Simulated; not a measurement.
# Ni2SrSb2, PBE: a self-consistent calculation at fixed positions

Program: an electronic-structure code (development build), plane waves with its own PAW datasets. The cell is disordered. It was generated, and needn't be a real material.

## Input

Lengths are in Å, energies in eV and positions fractional. Keys for the starting density, mixing and convergence are left out.

```yaml
crystal:
  lattice:
    - [4.018101, -0.727268, 0.174958]
    - [0.154395, 4.900288, 0.340066]
    - [-0.334003, -0.103003, 5.477656]
  atoms:
    - { symbol: Ni, position: [0.285324, 0.886865, 0.384305] }
    - { symbol: Ni, position: [0.783873, 0.919799, 0.114539] }
    - { symbol: Sr, position: [0.868447, 0.504921, 0.727609] }
    - { symbol: Sb, position: [0.298254, 0.048123, 0.833859] }
    - { symbol: Sb, position: [0.460987, 0.421117, 0.205087] }
kpoints:
  mp_grid: { grid: [5, 4, 4], shift: [0.5, 0.0, 0.0] }
magnetization:
  spin_polarized: false
scf:
  occupations: { method: fermi_dirac }
  lower_state_search: "off"
hamiltonian:
  pseudopotentials: { kind: paw }
  xc: pbe
basis:
  ecutwfc: 420
```

## Result

- Free energy: -28192.9460 eV per cell, -5638.5892 eV per atom (its zero depends on the PAW datasets)
- Energy extrapolated to zero smearing: -28192.8794 eV per cell
- Valence electrons: 76
- k-points at the start of the run: 42
- Spin: not polarised

Electrons near each atom are the smooth valence density's integral over a sphere (radii in Å: Ni 1.38, Sr 1.40, Sb 1.40). The spheres may overlap, only waves up to 11 Å⁻¹ are summed, and the values aren't ionic charges.

| Atom | Electrons |
|---|---|
| Ni 1 | 17.48 |
| Ni 2 | 17.58 |
| Sr 3 | 8.20 |
| Sb 4 | 13.31 |
| Sb 5 | 13.14 |

Long-wave Fourier components of the smooth valence density, as the integral over the cell of the density times exp(-iG·r), in electrons:

| h k l | d, Å | Re | Im |
|---|---|---|---|
| 0 0 1 | 5.482 | 8.78 | -15.4 |
| 0 1 0 | 4.858 | 20.1 | 9.24 |
| 1 0 0 | 4.045 | -9.72 | -8.41 |
| 0 1 1 | 3.724 | 13.6 | -9.25 |
| 0 1 -1 | 3.554 | -4.38 | -0.24 |
| 1 -1 0 | 3.353 | 3.86 | -13.8 |
| 1 0 -1 | 3.265 | -1.76 | 5.21 |
| 1 0 1 | 3.244 | 2.00 | 24.8 |
| 1 -1 -1 | 2.910 | 7.32 | 18.6 |
| 1 1 0 | 2.910 | 0.78 | -3.37 |
| 1 -1 1 | 2.813 | 26.9 | -0.21 |
| 0 0 2 | 2.741 | -11.6 | 1.72 |
| 1 1 1 | 2.596 | 6.37 | 2.49 |
| 1 1 -1 | 2.546 | -20.8 | 29.0 |

This state isn't known to be the ground state. Spin polarisation was switched off, and a magnetic state may lie much lower.
